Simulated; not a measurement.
# K2Mg2F6, a composed functional: a self-consistent calculation at fixed positions

Program: an electronic-structure code (development build), plane waves with its own PAW datasets. The cell is strained, with displaced atoms. It was generated, and needn't be a real material.

## Input

Lengths are in Å, energies in eV and positions fractional. Keys for the starting density, mixing and convergence are left out.

```yaml
crystal:
  lattice:
    - [8.043394, 0.107207, -0.00716]
    - [0.053604, 3.847909, -0.029175]
    - [-0.00358, -0.029175, 4.155985]
  atoms:
    - { symbol: K, position: [0.274365, 0.485111, 0.524392] }
    - { symbol: K, position: [0.763488, 0.474057, 0.469239] }
    - { symbol: Mg, position: [0.00276, 0.978415, 0.979717] }
    - { symbol: Mg, position: [0.501196, 0.013917, 0.014931] }
    - { symbol: F, position: [0.264179, 0.004417, 0.996963] }
    - { symbol: F, position: [0.751636, 0.968055, 0.990402] }
    - { symbol: F, position: [0.000685, 0.491316, 0.980964] }
    - { symbol: F, position: [0.507705, 0.493822, 0.016246] }
    - { symbol: F, position: [0.997941, 0.010089, 0.496294] }
    - { symbol: F, position: [0.513565, 0.919317, 0.479386] }
kpoints:
  mp_grid: { grid: [3, 5, 4], shift: [0.5, 0.0, 0.0] }
magnetization:
  spin_polarized: false
scf:
  occupations: { method: fermi_dirac }
  lower_state_search: "off"
hamiltonian:
  pseudopotentials: { kind: paw }
  xc: { exchange: rpbe, correlation: lda }
basis:
  ecutwfc: 420
```

## Result

- Free energy: -11937.6851 eV per cell, -1193.7685 eV per atom (its zero depends on the PAW datasets)
- Energy extrapolated to zero smearing: -11937.6851 eV per cell
- Valence electrons: 80
- k-points at the start of the run: 31
- Spin: not polarised

Electrons near each atom are the smooth valence density's integral over a sphere (radii in Å: K 1.40, Mg 1.40, F 0.96). The spheres may overlap, only waves up to 11 Å⁻¹ are summed, and the values aren't ionic charges.

| Atom | Electrons |
|---|---|
| K 1 | 7.87 |
| K 2 | 7.89 |
| Mg 3 | 9.77 |
| Mg 4 | 10.05 |
| F 5 | 6.80 |
| F 6 | 6.80 |
| F 7 | 6.82 |
| F 8 | 6.83 |
| F 9 | 6.78 |
| F 10 | 6.79 |

Long-wave Fourier components of the smooth valence density, as its integral over the cell times exp(-iG·r), in electrons:

| h k l | d, Å | Re | Im |
|---|---|---|---|
| 1 0 0 | 8.041 | -1.07 | 1.02 |
| 0 0 1 | 4.156 | 15.8 | -0.35 |
| 2 0 0 | 4.021 | 16.0 | 2.25 |
| 0 1 0 | 3.847 | 14.7 | 1.90 |
| 1 0 -1 | 3.694 | -2.12 | -3.86 |
| 1 0 1 | 3.690 | 1.71 | 3.06 |
| 1 1 0 | 3.507 | -0.56 | -1.58 |
| 1 -1 0 | 3.434 | 1.78 | 1.76 |
| 2 0 -1 | 2.892 | 12.6 | -0.60 |
| 2 0 1 | 2.888 | 12.2 | -2.03 |
| 0 1 -1 | 2.844 | 12.9 | -0.30 |
| 2 1 0 | 2.818 | 12.3 | 0.74 |
| 0 1 1 | 2.803 | 12.8 | -0.32 |
| 2 -1 0 | 2.742 | 10.7 | -3.83 |

This state isn't known to be the ground state.
